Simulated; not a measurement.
# Cd4P6Cl2, LDA: a self-consistent calculation at fixed positions

Program: an electronic-structure code (development build), plane waves with its own PAW datasets. The cell matches entry 1001297 of the Crystallography Open Database, at 1.000 times its volume per atom.

## Input

Lengths are in Å, energies in eV and positions fractional. Keys for the starting density, mixing and convergence are left out.

```yaml
crystal:
  lattice:
    - [3.985057, 4.492628, 0.0]
    - [3.985057, -4.492628, 0.0]
    - [1.415678, 0.0, -7.421237]
  atoms:
    - { symbol: Cd, position: [0.149, 0.851, 0.0] }
    - { symbol: Cd, position: [0.851, 0.149, 0.5] }
    - { symbol: Cd, position: [0.638, 0.35, 0.92] }
    - { symbol: Cd, position: [0.35, 0.638, 0.42] }
    - { symbol: P, position: [0.162, 0.07, 0.682] }
    - { symbol: P, position: [0.07, 0.162, 0.182] }
    - { symbol: P, position: [0.038, 0.446, 0.962] }
    - { symbol: P, position: [0.446, 0.038, 0.462] }
    - { symbol: P, position: [0.411, 0.321, 0.24] }
    - { symbol: P, position: [0.321, 0.411, 0.74] }
    - { symbol: Cl, position: [0.598, 0.908, 0.004] }
    - { symbol: Cl, position: [0.908, 0.598, 0.504] }
kpoints:
  mp_grid: { grid: [3, 3, 3], shift: [0.5, 0.5, 0.0] }
magnetization:
  spin_polarized: false
scf:
  occupations: { method: fermi_dirac }
  lower_state_search: "off"
hamiltonian:
  pseudopotentials: { kind: paw }
  xc: lda
basis:
  ecutwfc: 420
```

## Result

- Free energy: -38919.2440 eV per cell, -3243.2703 eV per atom (its zero depends on the PAW datasets)
- Energy extrapolated to zero smearing: -38919.2438 eV per cell
- Valence electrons: 124
- k-points at the start of the run: 10
- Spin: not polarised

Electrons near each atom are the smooth valence density's integral over a sphere (radii in Å: Cd 1.40, P 1.39, Cl 1.28). The spheres may overlap, only waves up to 11 Å⁻¹ are summed, and the values aren't ionic charges.

| Atom | Electrons |
|---|---|
| Cd 1 | 18.82 |
| Cd 2 | 18.82 |
| Cd 3 | 18.85 |
| Cd 4 | 18.85 |
| P 5 | 4.62 |
| P 6 | 4.62 |
| P 7 | 4.65 |
| P 8 | 4.65 |
| P 9 | 4.61 |
| P 10 | 4.61 |
| Cl 11 | 6.15 |
| Cl 12 | 6.15 |

Long-wave Fourier components of the smooth valence density, as the integral over the cell of the density times exp(-iG·r), in electrons:

| h k l | d, Å | Re | Im |
|---|---|---|---|
| 0 1 0 | 5.903 | -0.07 | -6.66 |
| 1 0 0 | 5.903 | -0.07 | -6.66 |
| 0 1 1 | 4.975 | 13.5 | 1.25 |
| 1 0 1 | 4.975 | -13.5 | -1.25 |
| 1 -1 0 | 4.493 | -16.0 | 0.00 |
| 0 1 -1 | 4.331 | -6.80 | 4.06 |
| 1 0 -1 | 4.331 | 6.80 | -4.06 |
| 1 1 0 | 3.914 | 47.3 | 2.17 |
| 1 -1 1 | 3.843 | 13.8 | -43.4 |
| 1 -1 -1 | 3.843 | -13.8 | -43.4 |
| 0 0 2 | 3.711 | 51.7 | 23.0 |
| 0 1 2 | 3.363 | 7.28 | -9.02 |
| 1 0 2 | 3.363 | 7.28 | -9.02 |
| 1 1 2 | 2.987 | 27.6 | 21.0 |

This state isn't known to be the ground state.
